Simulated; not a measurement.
# Si2Ca6C4, r2SCAN: a self-consistent calculation at fixed positions

Program: an electronic-structure code (development build), plane waves with its own PAW datasets. The cell is a known structure type with other elements put in, at an estimated volume. It was generated, and needn't be a real material.

## Input

Lengths are in Å, energies in eV and positions fractional. Keys for the starting density, mixing and convergence are left out.

```yaml
crystal:
  lattice:
    - [4.288056, 5.499603, 0.0]
    - [4.288056, -5.499603, 0.0]
    - [0.0, 0.0, -5.049324]
  atoms:
    - { symbol: Si, position: [0.69299, 0.30701, 0.75] }
    - { symbol: Si, position: [0.30701, 0.69299, 0.25] }
    - { symbol: Ca, position: [0.1105, 0.8895, 0.75] }
    - { symbol: Ca, position: [0.8895, 0.1105, 0.25] }
    - { symbol: Ca, position: [0.59063, 0.81357, 0.75] }
    - { symbol: Ca, position: [0.40937, 0.18643, 0.25] }
    - { symbol: Ca, position: [0.81357, 0.59063, 0.25] }
    - { symbol: Ca, position: [0.18643, 0.40937, 0.75] }
    - { symbol: C, position: [0.149, 0.149, 0.0] }
    - { symbol: C, position: [0.851, 0.851, 0.5] }
    - { symbol: C, position: [0.851, 0.851, 0.0] }
    - { symbol: C, position: [0.149, 0.149, 0.5] }
kpoints:
  mp_grid: { grid: [3, 3, 4], shift: [0.5, 0.5, 0.0] }
magnetization:
  spin_polarized: false
scf:
  occupations: { method: fermi_dirac }
  lower_state_search: "off"
hamiltonian:
  pseudopotentials: { kind: paw }
  xc: r2scan
basis:
  ecutwfc: 500
```

## Result

- Free energy: -13200.4079 eV per cell, -1100.0340 eV per atom (its zero depends on the PAW datasets)
- Energy extrapolated to zero smearing: -13200.2406 eV per cell
- Valence electrons: 84
- k-points at the start of the run: 12
- Spin: not polarised

Electrons near each atom are the smooth valence density's integral over a sphere (radii in Å: Si 1.40, Ca 1.40, C 1.06). The spheres may overlap, only waves up to 11 Å⁻¹ are summed, and the values aren't ionic charges.

| Atom | Electrons |
|---|---|
| Si 1 | 2.94 |
| Si 2 | 2.94 |
| Ca 3 | 9.14 |
| Ca 4 | 9.14 |
| Ca 5 | 8.78 |
| Ca 6 | 8.78 |
| Ca 7 | 8.78 |
| Ca 8 | 8.78 |
| C 9 | 3.59 |
| C 10 | 3.59 |
| C 11 | 3.59 |
| C 12 | 3.59 |

Long-wave Fourier components of the smooth valence density, as its integral over the cell times exp(-iG·r), in electrons:

| h k l | d, Å | Re | Im |
|---|---|---|---|
| 0 1 0 | 6.763 | 12.1 | 0.00 |
| 1 0 0 | 6.763 | 12.1 | 0.00 |
| 1 -1 0 | 5.500 | 18.4 | 0.00 |
| 1 1 0 | 4.288 | -8.61 | 0.00 |
| 0 1 1 | 4.046 | -10.5 | 0.00 |
| 0 1 -1 | 4.046 | 10.5 | 0.00 |
| 1 0 1 | 4.046 | 10.5 | 0.00 |
| 1 0 -1 | 4.046 | -10.5 | 0.00 |
| 1 -1 1 | 3.719 | -10.6 | 0.00 |
| 1 -1 -1 | 3.719 | 10.6 | 0.00 |
| 0 2 0 | 3.382 | -6.88 | 0.00 |
| 2 0 0 | 3.382 | -6.88 | 0.00 |
| 1 -2 0 | 3.371 | 6.61 | 0.00 |
| 2 -1 0 | 3.371 | 6.61 | 0.00 |

This state isn't known to be the ground state.
